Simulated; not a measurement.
# Na2V2F4O4, r2SCAN: a self-consistent calculation at fixed positions

Program: an electronic-structure code (development build), plane waves with its own PAW datasets. The cell is strained, with displaced atoms. It was generated, and needn't be a real material.

## Input

Lengths are in Å, energies in eV and positions fractional. Keys for the starting density, mixing and convergence are left out.

```yaml
crystal:
  lattice:
    - [6.378112, -0.022632, 0.075149]
    - [-0.012697, 3.603569, 0.035135]
    - [-2.415987, 0.075132, 7.001375]
  atoms:
    - { symbol: Na, position: [0.639324, 0.738977, 0.202747] }
    - { symbol: Na, position: [0.36762, 0.265514, 0.788765] }
    - { symbol: V, position: [0.139994, 0.241957, 0.215422] }
    - { symbol: V, position: [0.882573, 0.769377, 0.783342] }
    - { symbol: F, position: [0.61986, 0.735715, 0.881849] }
    - { symbol: F, position: [0.382226, 0.231315, 0.121939] }
    - { symbol: F, position: [0.148028, 0.732824, 0.76117] }
    - { symbol: F, position: [0.876458, 0.217863, 0.237811] }
    - { symbol: O, position: [0.902419, 0.236526, 0.863114] }
    - { symbol: O, position: [0.096892, 0.736791, 0.145084] }
    - { symbol: O, position: [0.72276, 0.754621, 0.552677] }
    - { symbol: O, position: [0.298702, 0.240895, 0.448392] }
kpoints:
  mp_grid: { grid: [3, 5, 3], shift: [0.5, 0.0, 0.5] }
magnetization:
  spin_polarized: false
scf:
  occupations: { method: fermi_dirac }
  lower_state_search: "off"
hamiltonian:
  pseudopotentials: { kind: paw }
  xc: r2scan
basis:
  ecutwfc: 500
```

## Result

- Free energy: -14335.4441 eV per cell, -1194.6203 eV per atom (its zero depends on the PAW datasets)
- Energy extrapolated to zero smearing: -14335.4441 eV per cell
- Valence electrons: 96
- k-points at the start of the run: 23
- Spin: not polarised

Electrons near each atom are the smooth valence density's integral over a sphere (radii in Å: Na 1.40, V 1.40, F 0.96, O 0.95). The spheres may overlap, only waves up to 11 Å⁻¹ are summed, and the values aren't ionic charges.

| Atom | Electrons |
|---|---|
| Na 1 | 8.30 |
| Na 2 | 8.35 |
| V 3 | 14.07 |
| V 4 | 13.85 |
| F 5 | 6.73 |
| F 6 | 6.76 |
| F 7 | 6.79 |
| F 8 | 6.80 |
| O 9 | 5.71 |
| O 10 | 5.73 |
| O 11 | 5.59 |
| O 12 | 5.59 |

Long-wave Fourier components of the smooth valence density, as its integral over the cell times exp(-iG·r), in electrons:

| h k l | d, Å | Re | Im |
|---|---|---|---|
| 0 0 1 | 7.028 | 16.5 | -0.13 |
| 1 0 0 | 6.054 | 10.2 | -1.25 |
| 1 0 -1 | 5.528 | 10.7 | 0.04 |
| 1 0 1 | 4.005 | -5.39 | 0.29 |
| 0 1 0 | 3.603 | 1.53 | 0.10 |
| 1 0 -2 | 3.566 | -8.66 | 1.86 |
| 0 0 2 | 3.514 | -33.4 | -0.80 |
| 0 1 1 | 3.232 | -18.2 | -1.37 |
| 0 1 -1 | 3.181 | 17.6 | 1.77 |
| 2 0 -1 | 3.166 | 25.4 | -2.08 |
| 1 -1 0 | 3.097 | 26.8 | 0.24 |
| 1 1 0 | 3.095 | -22.8 | 2.39 |
| 1 -1 -1 | 3.040 | -13.8 | 1.69 |
| 2 0 0 | 3.027 | -8.05 | 1.49 |

This state isn't known to be the ground state.
